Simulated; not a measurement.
# Ge2FeV6, a composed functional: a self-consistent calculation at fixed positions

Program: an electronic-structure code (development build), plane waves with its own PAW datasets. The cell is a known structure type with other elements put in, at an estimated volume. It was generated, and needn't be a real material.

## Input

Lengths are in Å, energies in eV and positions fractional. Keys for the starting density, mixing and convergence are left out.

```yaml
crystal:
  lattice:
    - [3.341911, 5.788356, 0.0]
    - [-3.341911, 5.788356, 0.0]
    - [0.0, 0.0, 3.409258]
  atoms:
    - { symbol: Ge, position: [0.3333, 0.3334, 0.0] }
    - { symbol: Ge, position: [0.6667, 0.6666, 0.0] }
    - { symbol: Fe, position: [0.0, 0.0, 0.5] }
    - { symbol: V, position: [0.599, 0.401, 0.5] }
    - { symbol: V, position: [0.401, 0.0, 0.5] }
    - { symbol: V, position: [0.0, 0.599, 0.5] }
    - { symbol: V, position: [0.24, 0.76, 0.0] }
    - { symbol: V, position: [0.76, 0.0, 0.0] }
    - { symbol: V, position: [0.0, 0.24, 0.0] }
kpoints:
  mp_grid: { grid: [3, 3, 5], shift: [0.0, 0.0, 0.5] }
magnetization:
  spin_polarized: false
scf:
  occupations: { method: fermi_dirac }
  lower_state_search: "off"
hamiltonian:
  pseudopotentials: { kind: paw }
  xc:
    exchange: { pbe: { weight: 1.0, kappa: 1.151, mu: 0.2174 } }
    correlation: pbe
basis:
  ecutwfc: 420
```

## Result

- Free energy: -30565.0723 eV per cell, -3396.1191 eV per atom (its zero depends on the PAW datasets)
- Energy extrapolated to zero smearing: -30564.9199 eV per cell
- Valence electrons: 122
- k-points at the start of the run: 12
- Spin: not polarised

Electrons near each atom are the smooth valence density's integral over a sphere (radii in Å: Ge 1.40, Fe 1.40, V 1.40). The spheres may overlap, only waves up to 11 Å⁻¹ are summed, and the values aren't ionic charges.

| Atom | Electrons |
|---|---|
| Ge 1 | 13.29 |
| Ge 2 | 13.29 |
| Fe 3 | 16.47 |
| V 4 | 12.11 |
| V 5 | 12.11 |
| V 6 | 12.11 |
| V 7 | 12.41 |
| V 8 | 12.41 |
| V 9 | 12.41 |

Long-wave Fourier components of the smooth valence density, as its integral over the cell times exp(-iG·r), in electrons:

| h k l | d, Å | Re | Im |
|---|---|---|---|
| 0 1 0 | 5.788 | 7.79 | 0.00 |
| 1 0 0 | 5.788 | 7.80 | 0.00 |
| 1 1 0 | 5.788 | 7.80 | 0.00 |
| 0 0 1 | 3.409 | 8.47 | 0.00 |
| 1 2 0 | 3.342 | 13.2 | -2.16 |
| 1 -1 0 | 3.342 | 13.2 | -2.16 |
| 2 1 0 | 3.342 | 13.2 | 2.16 |
| 0 1 1 | 2.938 | -6.58 | 0.00 |
| 0 1 -1 | 2.938 | -6.58 | 0.00 |
| 1 0 1 | 2.938 | -6.57 | 0.00 |
| 1 0 -1 | 2.938 | -6.57 | 0.00 |
| 1 1 1 | 2.938 | -6.57 | 0.00 |
| 1 1 -1 | 2.938 | -6.57 | 0.00 |
| 0 2 0 | 2.894 | 7.02 | 0.00 |

This state isn't known to be the ground state.
